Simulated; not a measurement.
# Na8Mn8, PBEsol: a self-consistent calculation at fixed positions

Program: an electronic-structure code (development build), plane waves with its own PAW datasets. The cell is a known structure type with other elements put in, at an estimated volume. It was generated, and needn't be a real material.

## Input

Lengths are in Å, energies in eV and positions fractional. Keys for the starting density, mixing and convergence are left out.

```yaml
crystal:
  lattice:
    - [5.69570282, -0.00143252, 5.86537108]
    - [6.417e-05, 5.71078821, 0.0]
    - [5.69719951, 0.00143252, -5.86537108]
  atoms:
    - { symbol: Na, position: [0.25289, 0.25017, 7.0e-05] }
    - { symbol: Na, position: [0.75289, 0.25017, 0.50007] }
    - { symbol: Na, position: [0.497095, 0.75017, 0.249925] }
    - { symbol: Na, position: [0.997095, 0.75017, 0.749925] }
    - { symbol: Na, position: [0.49991, 0.74982, 0.7471] }
    - { symbol: Na, position: [0.99991, 0.74982, 0.2471] }
    - { symbol: Na, position: [0.25008, 0.24982, 0.50288] }
    - { symbol: Na, position: [0.75008, 0.24982, 0.00288] }
    - { symbol: Mn, position: [0.249315, 0.49769, 0.251065] }
    - { symbol: Mn, position: [0.749315, 0.49769, 0.751065] }
    - { symbol: Mn, position: [0.000695, 0.99769, 0.498955] }
    - { symbol: Mn, position: [0.500695, 0.99769, 0.998955] }
    - { symbol: Mn, position: [0.24895, 0.50233, 0.75069] }
    - { symbol: Mn, position: [0.74895, 0.50233, 0.25069] }
    - { symbol: Mn, position: [0.00107, 0.00233, 0.99932] }
    - { symbol: Mn, position: [0.50107, 0.00233, 0.49932] }
kpoints:
  mp_grid: { grid: [3, 3, 3], shift: [0.0, 0.5, 0.0] }
magnetization:
  spin_polarized: false
scf:
  occupations: { method: fermi_dirac }
hamiltonian:
  pseudopotentials: { kind: paw }
  xc: pbesol
basis:
  ecutwfc: 420
```

## Result

- Free energy: -42703.1667 eV per cell, -2668.9479 eV per atom (its zero depends on the PAW datasets)
- Energy extrapolated to zero smearing: -42701.7868 eV per cell
- Valence electrons: 192
- k-points at the start of the run: 14
- Spin: not polarised

Electrons near each atom are the smooth valence density's integral over a sphere (radii in Å: Na 1.40, Mn 1.40). The spheres may overlap, only waves up to 11 Å⁻¹ are summed, and the values aren't ionic charges.

| Atom | Electrons |
|---|---|
| Na 1 | 8.62 |
| Na 2 | 8.62 |
| Na 3 | 8.62 |
| Na 4 | 8.62 |
| Na 5 | 8.62 |
| Na 6 | 8.62 |
| Na 7 | 8.62 |
| Na 8 | 8.62 |
| Mn 9 | 13.96 |
| Mn 10 | 13.96 |
| Mn 11 | 13.96 |
| Mn 12 | 13.96 |
| Mn 13 | 13.96 |
| Mn 14 | 13.96 |
| Mn 15 | 13.96 |
| Mn 16 | 13.96 |

Long-wave Fourier components of the smooth valence density, as its integral over the cell times exp(-iG·r), in electrons:

| h k l | d, Å | Re | Im |
|---|---|---|---|
| 1 -1 -1 | 4.092 | 0.00 | 0.37 |
| 1 1 -1 | 4.091 | 0.00 | -0.38 |
| 0 0 2 | 4.087 | 0.00 | -0.04 |
| 2 0 0 | 4.086 | 0.00 | 0.04 |
| 1 1 1 | 4.033 | 0.00 | -0.16 |
| 1 -1 1 | 4.033 | 0.00 | -0.16 |
| 0 1 2 | 3.324 | 87.7 | -54.7 |
| 2 -1 0 | 3.323 | 87.7 | -54.7 |
| 0 1 -2 | 3.323 | 87.7 | -54.7 |
| 2 1 0 | 3.323 | 87.7 | 54.7 |
| 2 0 -2 | 2.933 | 29.5 | 0.00 |
| 0 2 0 | 2.855 | 28.7 | -0.01 |
| 2 0 2 | 2.848 | 28.7 | -0.02 |
| 2 -1 -2 | 2.609 | -0.01 | -1.65 |

This state isn't known to be the ground state.
